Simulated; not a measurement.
# ScBPd3, r2SCAN: a self-consistent calculation at fixed positions

Program: an electronic-structure code (development build), plane waves with its own PAW datasets. The cell is a known structure type with other elements put in, then strained and with its atoms displaced. It was generated, and needn't be a real material.

## Input

Lengths are in Å, energies in eV and positions fractional. Keys for the starting density, mixing and convergence are left out.

```yaml
crystal:
  lattice:
    - [3.940055, -0.064125, -0.012152]
    - [-0.064125, 3.920651, 0.008443]
    - [-0.012152, 0.008443, 3.935866]
  atoms:
    - { symbol: Sc, position: [0.016984, 0.993129, 0.039973] }
    - { symbol: B, position: [0.492352, 0.495878, 0.515103] }
    - { symbol: Pd, position: [0.992742, 0.473984, 0.497474] }
    - { symbol: Pd, position: [0.498201, 0.999545, 0.479259] }
    - { symbol: Pd, position: [0.50326, 0.515075, 0.004957] }
kpoints:
  mp_grid: { grid: [5, 5, 5], shift: [0.5, 0.0, 0.0] }
magnetization:
  spin_polarized: false
scf:
  occupations: { method: fermi_dirac }
  lower_state_search: "off"
hamiltonian:
  pseudopotentials: { kind: paw }
  xc: r2scan
basis:
  ecutwfc: 500
```

## Result

- Free energy: -23255.1377 eV per cell, -4651.0275 eV per atom (its zero depends on the PAW datasets)
- Energy extrapolated to zero smearing: -23255.0857 eV per cell
- Valence electrons: 68
- k-points at the start of the run: 63
- Spin: not polarised

Electrons near each atom are the smooth valence density's integral over a sphere (radii in Å: Sc 1.40, B 1.15, Pd 1.40). The spheres may overlap, only waves up to 11 Å⁻¹ are summed, and the values aren't ionic charges.

| Atom | Electrons |
|---|---|
| Sc 1 | 9.78 |
| B 2 | 4.09 |
| Pd 3 | 18.05 |
| Pd 4 | 18.07 |
| Pd 5 | 18.05 |

Long-wave Fourier components of the smooth valence density, as its integral over the cell times exp(-iG·r), in electrons:

| h k l | d, Å | Re | Im |
|---|---|---|---|
| 1 0 0 | 3.938 | -8.13 | -0.16 |
| 0 0 1 | 3.936 | -8.20 | -4.20 |
| 0 1 0 | 3.919 | -7.83 | -0.62 |
| 1 -1 0 | 2.824 | -3.93 | 1.18 |
| 1 0 -1 | 2.792 | -4.04 | -0.69 |
| 0 1 1 | 2.783 | -4.00 | 0.55 |
| 1 0 1 | 2.776 | -4.33 | -0.70 |
| 0 1 -1 | 2.771 | -4.15 | 5.59 |
| 1 1 0 | 2.734 | -3.70 | -3.93 |
| 1 -1 -1 | 2.303 | 30.6 | -0.95 |
| 1 -1 1 | 2.287 | 30.0 | -1.08 |
| 1 1 -1 | 2.247 | 29.6 | 0.66 |
| 1 1 1 | 2.244 | 29.2 | 0.50 |
| 2 0 0 | 1.969 | 25.9 | -0.26 |

This state isn't known to be the ground state.
